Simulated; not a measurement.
# Rb2Si2O8, r2SCAN: a self-consistent calculation at fixed positions

Program: an electronic-structure code (development build), plane waves with its own PAW datasets. The cell is a known structure type with other elements put in, at an estimated volume. It was generated, and needn't be a real material.

## Input

Lengths are in Å, energies in eV and positions fractional. Keys for the starting density, mixing and convergence are left out.

```yaml
crystal:
  lattice:
    - [-3.708045, 3.708045, 3.26761]
    - [3.708045, -3.708045, 3.26761]
    - [3.708045, 3.708045, -3.26761]
  atoms:
    - { symbol: Rb, position: [0.875, 0.125, 0.75] }
    - { symbol: Rb, position: [0.125, 0.875, 0.25] }
    - { symbol: Si, position: [0.625, 0.375, 0.25] }
    - { symbol: Si, position: [0.375, 0.625, 0.75] }
    - { symbol: O, position: [0.2706, 0.1994, 0.0712] }
    - { symbol: O, position: [0.1994, 0.6282, 0.9288] }
    - { symbol: O, position: [0.6282, 0.1994, 0.4288] }
    - { symbol: O, position: [0.1994, 0.2706, 0.5712] }
    - { symbol: O, position: [0.7294, 0.8006, 0.9288] }
    - { symbol: O, position: [0.8006, 0.7294, 0.4288] }
    - { symbol: O, position: [0.3718, 0.8006, 0.5712] }
    - { symbol: O, position: [0.8006, 0.3718, 0.0712] }
kpoints:
  mp_grid: { grid: [4, 4, 4], shift: [0.0, 0.0, 0.0] }
magnetization:
  spin_polarized: false
scf:
  occupations: { method: fermi_dirac }
  lower_state_search: "off"
hamiltonian:
  pseudopotentials: { kind: paw }
  xc: r2scan
basis:
  ecutwfc: 500
```

## Result

- Free energy: -12370.3052 eV per cell, -1030.8588 eV per atom (its zero depends on the PAW datasets)
- Energy extrapolated to zero smearing: -12369.9996 eV per cell
- Valence electrons: 74
- k-points at the start of the run: 13
- Spin: not polarised

Electrons near each atom are the smooth valence density's integral over a sphere (radii in Å: Rb 1.40, Si 1.40, O 0.95). The spheres may overlap, only waves up to 11 Å⁻¹ are summed, and the values aren't ionic charges.

| Atom | Electrons |
|---|---|
| Rb 1 | 7.66 |
| Rb 2 | 7.66 |
| Si 3 | 5.33 |
| Si 4 | 5.33 |
| O 5 | 5.54 |
| O 6 | 5.54 |
| O 7 | 5.54 |
| O 8 | 5.54 |
| O 9 | 5.54 |
| O 10 | 5.54 |
| O 11 | 5.54 |
| O 12 | 5.54 |

Long-wave Fourier components of the smooth valence density, as its integral over the cell times exp(-iG·r), in electrons:

| h k l | d, Å | Re | Im |
|---|---|---|---|
| 0 1 0 | 4.903 | 4.03 | 0.00 |
| 0 1 -1 | 4.903 | -4.03 | 0.00 |
| 1 0 0 | 4.903 | 4.03 | 0.00 |
| 1 0 -1 | 4.903 | 4.03 | 0.00 |
| 1 -1 1 | 3.708 | -20.7 | 0.00 |
| 1 -1 -1 | 3.708 | 20.7 | 0.00 |
| 0 1 1 | 2.958 | -6.09 | 0.00 |
| 0 1 -2 | 2.958 | 6.09 | 0.00 |
| 1 0 1 | 2.958 | 6.09 | 0.00 |
| 1 0 -2 | 2.958 | 6.09 | 0.00 |
| 1 -2 0 | 2.958 | 6.09 | 0.00 |
| 1 -2 1 | 2.958 | 6.09 | 0.00 |
| 2 -1 0 | 2.958 | 6.09 | 0.00 |
| 2 -1 -1 | 2.958 | -6.09 | 0.00 |

This state isn't known to be the ground state.
